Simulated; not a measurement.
# CaNbO3, a composed functional: a self-consistent calculation at fixed positions

Program: an electronic-structure code (development build), plane waves with its own PAW datasets. The cell is a known structure type with other elements put in, at an estimated volume. It was generated, and needn't be a real material.

## Input

Lengths are in Å, energies in eV and positions fractional. Keys for the starting density, mixing and convergence are left out.

```yaml
crystal:
  lattice:
    - [3.933043, 0.0, 0.0]
    - [0.0, 3.933043, 0.0]
    - [0.0, 0.0, 3.933043]
  atoms:
    - { symbol: Ca, position: [0.0, 0.0, 0.0] }
    - { symbol: Nb, position: [0.5, 0.5, 0.5] }
    - { symbol: O, position: [0.5, 0.5, 0.0] }
    - { symbol: O, position: [0.0, 0.5, 0.5] }
    - { symbol: O, position: [0.5, 0.0, 0.5] }
kpoints:
  mp_grid: { grid: [5, 5, 5], shift: [0.0, 0.0, 0.0] }
magnetization:
  spin_polarized: false
scf:
  occupations: { method: fermi_dirac, width: 0.0282 }
  lower_state_search: "off"
hamiltonian:
  pseudopotentials: { kind: paw }
  xc: { exchange: { slater: 0.82, rpbe: 0.18 }, correlation: pbe }
basis:
  ecutwfc: 420
```

## Result

- Free energy: -7850.5791 eV per cell, -1570.1158 eV per atom (its zero depends on the PAW datasets)
- Energy extrapolated to zero smearing: -7850.5746 eV per cell
- Valence electrons: 41
- k-points at the start of the run: 10
- Spin: not polarised

Electrons near each atom are the smooth valence density's integral over a sphere (radii in Å: Ca 1.40, Nb 1.40, O 0.95). The spheres may overlap, only waves up to 11 Å⁻¹ are summed, and the values aren't ionic charges.

| Atom | Electrons |
|---|---|
| Ca 1 | 8.35 |
| Nb 2 | 12.49 |
| O 3 | 5.74 |
| O 4 | 5.74 |
| O 5 | 5.74 |

Long-wave Fourier components of the smooth valence density, as the integral over the cell of the density times exp(-iG·r), in electrons:

| h k l | d, Å | Re | Im |
|---|---|---|---|
| 0 0 1 | 3.933 | -6.93 | 0.00 |
| 0 1 0 | 3.933 | -6.93 | 0.00 |
| 1 0 0 | 3.933 | -6.93 | 0.00 |
| 0 1 1 | 2.781 | 7.14 | 0.00 |
| 0 1 -1 | 2.781 | 7.14 | 0.00 |
| 1 0 1 | 2.781 | 7.14 | 0.00 |
| 1 0 -1 | 2.781 | 7.14 | 0.00 |
| 1 1 0 | 2.781 | 7.14 | 0.00 |
| 1 -1 0 | 2.781 | 7.14 | 0.00 |
| 1 1 1 | 2.271 | 10.1 | 0.00 |
| 1 1 -1 | 2.271 | 10.1 | 0.00 |
| 1 -1 1 | 2.271 | 10.1 | 0.00 |
| 1 -1 -1 | 2.271 | 10.1 | 0.00 |
| 0 0 2 | 1.966 | 15.8 | 0.00 |

This state isn't known to be the ground state.
